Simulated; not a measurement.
# Ni2S2, PBE: a self-consistent calculation at fixed positions

Program: an electronic-structure code (development build), plane waves with its own PAW datasets. The cell is a known structure type with other elements put in, then strained and with its atoms displaced. It was generated, and needn't be a real material.

## Input

Lengths are in Å, energies in eV and positions fractional. Keys for the starting density, mixing and convergence are left out.

```yaml
crystal:
  lattice:
    - [1.78343, 3.091049, -0.00086]
    - [-1.782153, 3.090312, -8.0e-05]
    - [-0.001136, -0.00079, 5.195719]
  atoms:
    - { symbol: Ni, position: [0.991022, 0.020316, 0.996696] }
    - { symbol: Ni, position: [0.987377, 0.981572, 0.490785] }
    - { symbol: S, position: [0.319102, 0.344398, 0.247157] }
    - { symbol: S, position: [0.657283, 0.687532, 0.755515] }
kpoints:
  mp_grid: { grid: [6, 6, 4], shift: [0.0, 0.0, 0.0] }
magnetization:
  spin_polarized: false
scf:
  occupations: { method: tetrahedron }
  lower_state_search: "off"
hamiltonian:
  pseudopotentials: { kind: paw }
  xc: pbe
basis:
  ecutwfc: 420
```

## Result

- Free energy: -13484.5359 eV per cell, -3371.1340 eV per atom (its zero depends on the PAW datasets)
- Valence electrons: 48
- k-points at the start of the run: 76
- Spin: not polarised

Electrons near each atom are the smooth valence density's integral over a sphere (radii in Å: Ni 1.38, S 1.32). The spheres may overlap, only waves up to 11 Å⁻¹ are summed, and the values aren't ionic charges.

| Atom | Electrons |
|---|---|
| Ni 1 | 17.70 |
| Ni 2 | 17.65 |
| S 3 | 5.37 |
| S 4 | 5.36 |

Long-wave Fourier components of the smooth valence density, as its integral over the cell times exp(-iG·r), in electrons:

| h k l | d, Å | Re | Im |
|---|---|---|---|
| 0 0 1 | 5.196 | 0.26 | -0.60 |
| 1 1 0 | 3.091 | 24.3 | 1.77 |
| 1 0 0 | 3.089 | 24.8 | 1.67 |
| 0 1 0 | 3.088 | 24.8 | 0.10 |
| 1 1 -1 | 2.657 | -3.39 | -2.86 |
| 1 1 1 | 2.656 | 3.74 | -3.98 |
| 1 0 -1 | 2.656 | 3.46 | 0.47 |
| 0 1 1 | 2.655 | -3.46 | -3.19 |
| 1 0 1 | 2.655 | -3.49 | -1.00 |
| 0 1 -1 | 2.654 | 3.37 | -2.96 |
| 0 0 2 | 2.598 | 21.3 | 2.06 |
| 1 1 -2 | 1.989 | 21.5 | -0.34 |
| 1 0 -2 | 1.989 | 21.7 | -0.16 |
| 1 1 2 | 1.988 | 21.2 | 2.86 |

This state isn't known to be the ground state.
